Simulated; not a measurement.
# Ga3Pt4, r2SCAN: a self-consistent calculation at fixed positions

Program: an electronic-structure code (development build), plane waves with its own PAW datasets. The cell is a crystal's, with a point defect. It was generated, and needn't be a real material.

## Input

Lengths are in Å, energies in eV and positions fractional. Keys for the starting density, mixing and convergence are left out.

```yaml
crystal:
  lattice:
    - [4.032511, 3.747749, 0.037929]
    - [3.895532, -3.599889, 0.163083]
    - [-0.098816, 0.066412, -3.965569]
  atoms:
    - { symbol: Ga, position: [0.26807, 0.273032, 0.454382] }
    - { symbol: Ga, position: [0.781623, 0.752928, 0.503091] }
    - { symbol: Pt, position: [0.549534, 0.963011, 0.993022] }
    - { symbol: Pt, position: [0.990235, 0.475911, 0.009722] }
    - { symbol: Pt, position: [0.48463, 0.500413, 0.011411] }
    - { symbol: Ga, position: [0.987146, 0.973689, 0.945726] }
    - { symbol: Pt, position: [0.219708, 0.781497, 0.446067] }
kpoints:
  mp_grid: { grid: [4, 4, 5], shift: [0.5, 0.0, 0.5] }
magnetization:
  spin_polarized: false
scf:
  occupations: { method: fermi_dirac, width: 0.0122 }
  lower_state_search: "off"
hamiltonian:
  pseudopotentials: { kind: paw }
  xc: r2scan
basis:
  ecutwfc: 500
```

## Result

- Free energy: -61520.2271 eV per cell, -8788.6039 eV per atom (its zero depends on the PAW datasets)
- Energy extrapolated to zero smearing: -61520.2261 eV per cell
- Valence electrons: 111
- k-points at the start of the run: 40
- Spin: not polarised

Electrons near each atom are the smooth valence density's integral over a sphere (radii in Å: Ga 1.40, Pt 1.40). The spheres may overlap, only waves up to 11 Å⁻¹ are summed, and the values aren't ionic charges.

| Atom | Electrons |
|---|---|
| Ga 1 | 12.11 |
| Ga 2 | 12.35 |
| Pt 3 | 17.20 |
| Pt 4 | 17.15 |
| Pt 5 | 17.16 |
| Ga 6 | 12.41 |
| Pt 7 | 17.30 |

Long-wave Fourier components of the smooth valence density, as its integral over the cell times exp(-iG·r), in electrons:

| h k l | d, Å | Re | Im |
|---|---|---|---|
| 1 0 0 | 5.489 | 0.67 | -10.0 |
| 0 1 0 | 5.282 | -2.69 | 18.0 |
| 0 0 1 | 3.960 | 16.9 | -4.89 |
| 1 1 0 | 3.958 | -9.64 | 6.80 |
| 1 -1 0 | 3.670 | 7.00 | 1.85 |
| 0 1 -1 | 3.263 | -4.30 | -13.7 |
| 1 0 -1 | 3.226 | 1.97 | 11.9 |
| 1 0 1 | 3.198 | -12.0 | 16.6 |
| 0 1 1 | 3.082 | -3.62 | -3.72 |
| 1 1 -1 | 2.874 | 5.08 | -3.41 |
| 2 0 0 | 2.744 | 10.6 | 0.16 |
| 1 -1 1 | 2.740 | -9.45 | 14.5 |
| 1 1 1 | 2.730 | 4.86 | -1.12 |
| 1 -1 -1 | 2.646 | -7.26 | 7.83 |

This state isn't known to be the ground state.
